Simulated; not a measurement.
# TbPt3, a composed functional: a self-consistent calculation at fixed positions

Program: an electronic-structure code (development build), plane waves with its own PAW datasets. The cell is a known structure type with other elements put in, then strained and with its atoms displaced. It was generated, and needn't be a real material.

## Input

Lengths are in Å, energies in eV and positions fractional. Keys for the starting density, mixing and convergence are left out.

```yaml
crystal:
  lattice:
    - [4.204442, -0.044915, 0.163099]
    - [-0.044915, 4.236409, -0.04404]
    - [0.163099, -0.04404, 4.08968]
  atoms:
    - { symbol: Tb, position: [0.980431, 0.989641, 0.069356] }
    - { symbol: Pt, position: [0.004984, 0.497724, 0.471315] }
    - { symbol: Pt, position: [0.527657, 0.050703, 0.503083] }
    - { symbol: Pt, position: [0.4731, 0.463096, 0.071268] }
kpoints:
  mp_grid: { grid: [4, 4, 5], shift: [0.0, 0.0, 0.0] }
magnetization:
  spin_polarized: false
scf:
  occupations: { method: fermi_dirac }
  lower_state_search: "off"
hamiltonian:
  pseudopotentials: { kind: paw }
  xc: { exchange: { b88: 0.36, rpw86: 0.64 }, correlation: lda }
basis:
  ecutwfc: 420
```

## Result

- Free energy: -48104.4897 eV per cell, -12026.1224 eV per atom (its zero depends on the PAW datasets)
- Energy extrapolated to zero smearing: -48104.3806 eV per cell
- Valence electrons: 73
- k-points at the start of the run: 42
- Spin: not polarised

Electrons near each atom are the smooth valence density's integral over a sphere (radii in Å: Tb 1.40, Pt 1.40). The spheres may overlap, only waves up to 11 Å⁻¹ are summed, and the values aren't ionic charges.

| Atom | Electrons |
|---|---|
| Tb 1 | 17.22 |
| Pt 2 | 17.17 |
| Pt 3 | 17.15 |
| Pt 4 | 17.17 |

Long-wave Fourier components of the smooth valence density, as the integral over the cell of the density times exp(-iG·r), in electrons:

| h k l | d, Å | Re | Im |
|---|---|---|---|
| 0 1 0 | 4.235 | 0.21 | -6.77 |
| 1 0 0 | 4.194 | 0.85 | 1.41 |
| 0 0 1 | 4.080 | -1.87 | -14.1 |
| 1 0 1 | 3.046 | 0.54 | -4.43 |
| 1 -1 0 | 3.010 | 0.81 | -1.05 |
| 0 1 -1 | 2.968 | 2.06 | 0.17 |
| 1 1 0 | 2.951 | 0.95 | 11.6 |
| 0 1 1 | 2.909 | 0.64 | 3.65 |
| 1 0 -1 | 2.816 | 1.07 | 0.53 |
| 1 -1 1 | 2.508 | 34.9 | -5.75 |
| 1 1 1 | 2.439 | 34.1 | -5.61 |
| 1 1 -1 | 2.345 | 28.3 | 6.20 |
| 1 -1 -1 | 2.345 | 31.9 | 6.93 |
| 0 2 0 | 2.118 | 27.2 | 0.19 |

This state isn't known to be the ground state. Spin polarisation was switched off, and a magnetic state may lie much lower.
